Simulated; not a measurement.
# Re, a composed functional: a self-consistent calculation at fixed positions

Program: an electronic-structure code (development build), plane waves with its own PAW datasets. The system is an isolated atom, molecule or cluster in a periodic box.

## Input

Lengths are in Å, energies in eV and positions fractional. Keys for the starting density, mixing and convergence are left out.

```yaml
crystal:
  lattice:
    - [7.195729, 0.0, 0.0]
    - [0.0, 7.195729, 0.0]
    - [0.0, 0.0, 7.195729]
  atoms:
    - { symbol: Re, position: [0.5, 0.5, 0.5], spin: 5.0 }
kpoints:
  mp_grid: { grid: [1, 1, 1], shift: [0, 0, 0] }
magnetization:
  spin_polarized: true
scf:
  occupations: { method: fermi_dirac, width: 0.0168 }
hamiltonian:
  pseudopotentials: { kind: paw }
  xc: { preset: r2scan0, exx: 0.334 }
basis:
  ecutwfc: 500
```

## Result

- Free energy: -10869.2329 eV per cell, -10869.2329 eV per atom (its zero depends on the PAW datasets)
- Valence electrons: 15
- k-points at the start of the run: 1
- Spin: collinear
- Total spin moment of the cell: about 5.0 μB

Electrons near each atom are the smooth valence density's integral over a sphere (radii in Å: Re 1.40). The spheres may overlap, only waves up to 11 Å⁻¹ are summed, and the values aren't ionic charges. The spin moments are the program's own, from other spheres that don't overlap.

| Atom | Electrons | Spin moment, μB |
|---|---|---|
| Re 1 | 12.92 | 5.05 |

Long-wave Fourier components of the smooth valence density, as its integral over the cell times exp(-iG·r), in electrons:

| h k l | d, Å | Re | Im |
|---|---|---|---|
| 0 0 1 | 7.196 | -13.2 | 0.00 |
| 0 1 0 | 7.196 | -13.2 | 0.00 |
| 1 0 0 | 7.196 | -13.2 | 0.00 |
| 0 1 1 | 5.088 | 11.7 | 0.00 |
| 0 1 -1 | 5.088 | 11.7 | 0.00 |
| 1 0 1 | 5.088 | 11.7 | 0.00 |
| 1 0 -1 | 5.088 | 11.7 | 0.00 |
| 1 1 0 | 5.088 | 11.7 | 0.00 |
| 1 -1 0 | 5.088 | 11.7 | 0.00 |
| 1 1 1 | 4.154 | -10.6 | 0.00 |
| 1 1 -1 | 4.154 | -10.6 | 0.00 |
| 1 -1 1 | 4.154 | -10.6 | 0.00 |
| 1 -1 -1 | 4.154 | -10.6 | 0.00 |
| 0 0 2 | 3.598 | 9.62 | 0.00 |

This state isn't known to be the ground state.
